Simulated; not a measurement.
# ScP, PBE: a self-consistent calculation at fixed positions

Program: an electronic-structure code (development build), plane waves with its own PAW datasets. The cell is a known structure type with other elements put in, then strained and with its atoms displaced. It was generated, and needn't be a real material.

## Input

Lengths are in Å, energies in eV and positions fractional. Keys for the starting density, mixing and convergence are left out.

```yaml
crystal:
  lattice:
    - [0.048989, 2.64619, 2.767749]
    - [2.734797, 0.000533, 2.816205]
    - [2.67518, 2.635029, 0.06015]
  atoms:
    - { symbol: Sc, position: [0.547694, 0.523185, 0.417907] }
    - { symbol: P, position: [0.997154, 0.996056, 0.981995] }
kpoints:
  mp_grid: { grid: [6, 6, 6], shift: [0.5, 0.5, 0.0] }
magnetization:
  spin_polarized: false
scf:
  occupations: { method: fermi_dirac }
  lower_state_search: "off"
hamiltonian:
  pseudopotentials: { kind: paw }
  xc: pbe
basis:
  ecutwfc: 420
```

## Result

- Free energy: -2894.3796 eV per cell, -1447.1898 eV per atom (its zero depends on the PAW datasets)
- Energy extrapolated to zero smearing: -2894.3764 eV per cell
- Valence electrons: 16
- k-points at the start of the run: 108
- Spin: not polarised

Electrons near each atom are the smooth valence density's integral over a sphere (radii in Å: Sc 1.40, P 1.39). The spheres may overlap, only waves up to 11 Å⁻¹ are summed, and the values aren't ionic charges.

| Atom | Electrons |
|---|---|
| Sc 1 | 9.57 |
| P 2 | 4.64 |

Long-wave Fourier components of the smooth valence density, as the integral over the cell of the density times exp(-iG·r), in electrons:

| h k l | d, Å | Re | Im |
|---|---|---|---|
| 1 1 1 | 3.150 | -4.51 | -0.14 |
| 0 1 0 | 3.149 | -4.43 | 1.02 |
| 1 0 0 | 3.077 | -4.19 | 1.96 |
| 0 0 1 | 3.060 | -3.65 | -2.98 |
| 1 1 0 | 2.760 | 6.78 | -2.44 |
| 0 1 1 | 2.679 | 6.64 | 2.23 |
| 1 0 1 | 2.640 | 6.73 | 1.36 |
| 1 2 1 | 1.962 | 4.18 | -0.25 |
| 2 1 1 | 1.912 | 3.88 | -0.83 |
| 0 1 -1 | 1.904 | 3.16 | -2.34 |
| 1 0 -1 | 1.885 | 2.73 | -2.73 |
| 1 -1 0 | 1.884 | 3.81 | -0.57 |
| 1 1 2 | 1.877 | 3.21 | 2.07 |
| 2 2 1 | 1.673 | -2.97 | 1.08 |

This state isn't known to be the ground state.
